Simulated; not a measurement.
# TiRb2Cl6, a composed functional: a self-consistent calculation at fixed positions

Program: an electronic-structure code (development build), plane waves with its own PAW datasets. The cell is disordered. It was generated, and needn't be a real material.

## Input

Lengths are in Å, energies in eV and positions fractional. Keys for the starting density, mixing and convergence are left out.

```yaml
crystal:
  lattice:
    - [6.752046, -0.872319, -0.749051]
    - [0.009743, 6.412552, -0.486975]
    - [0.039301, -0.574996, 5.813965]
  atoms:
    - { symbol: Ti, position: [0.658168, 0.267124, 0.520923] }
    - { symbol: Rb, position: [0.881504, 0.552139, 0.098908] }
    - { symbol: Rb, position: [0.078775, 0.969323, 0.699508] }
    - { symbol: Cl, position: [0.668342, 0.058968, 0.922294] }
    - { symbol: Cl, position: [0.398779, 0.664466, 0.277668] }
    - { symbol: Cl, position: [0.450847, 0.615168, 0.818849] }
    - { symbol: Cl, position: [0.295787, 0.01614, 0.231517] }
    - { symbol: Cl, position: [0.425845, 0.31049, 0.034584] }
    - { symbol: Cl, position: [0.258769, 0.370175, 0.469651] }
kpoints:
  mp_grid: { grid: [3, 3, 3], shift: [0.0, 0.5, 0.0] }
magnetization:
  spin_polarized: false
scf:
  occupations: { method: fermi_dirac, width: 0.0473 }
  lower_state_search: "off"
hamiltonian:
  pseudopotentials: { kind: paw }
  xc: { exchange: { rpbe: 0.5, rpw86: 0.5 }, correlation: lyp }
basis:
  ecutwfc: 420
```

## Result

- Free energy: -15632.0011 eV per cell, -1736.8890 eV per atom (its zero depends on the PAW datasets)
- Energy extrapolated to zero smearing: -15631.9499 eV per cell
- Valence electrons: 72
- k-points at the start of the run: 14
- Spin: not polarised

Electrons near each atom are the smooth valence density's integral over a sphere (radii in Å: Ti 1.40, Rb 1.40, Cl 1.28). The spheres may overlap, only waves up to 11 Å⁻¹ are summed, and the values aren't ionic charges.

| Atom | Electrons |
|---|---|
| Ti 1 | 10.35 |
| Rb 2 | 7.44 |
| Rb 3 | 7.45 |
| Cl 4 | 6.19 |
| Cl 5 | 6.18 |
| Cl 6 | 6.19 |
| Cl 7 | 6.20 |
| Cl 8 | 6.28 |
| Cl 9 | 6.24 |

Long-wave Fourier components of the smooth valence density, as its integral over the cell times exp(-iG·r), in electrons:

| h k l | d, Å | Re | Im |
|---|---|---|---|
| 1 0 0 | 6.759 | -15.3 | -4.76 |
| 0 1 0 | 6.275 | -3.17 | -10.1 |
| 0 0 1 | 5.717 | 0.80 | -1.88 |
| 1 -1 0 | 4.945 | -0.16 | -7.39 |
| 0 1 -1 | 4.682 | -1.27 | 1.90 |
| 1 0 -1 | 4.629 | 4.98 | 0.27 |
| 1 1 0 | 4.317 | 11.0 | 4.77 |
| 1 0 1 | 4.141 | -6.78 | 5.02 |
| 0 1 1 | 3.882 | 0.98 | 13.3 |
| 1 -1 1 | 3.865 | -3.05 | 4.65 |
| 1 1 -1 | 3.833 | -4.75 | -11.1 |
| 1 -1 -1 | 3.626 | 4.73 | -5.00 |
| 2 0 0 | 3.379 | -2.94 | 2.02 |
| 2 -1 0 | 3.159 | 6.19 | -21.1 |

This state isn't known to be the ground state.
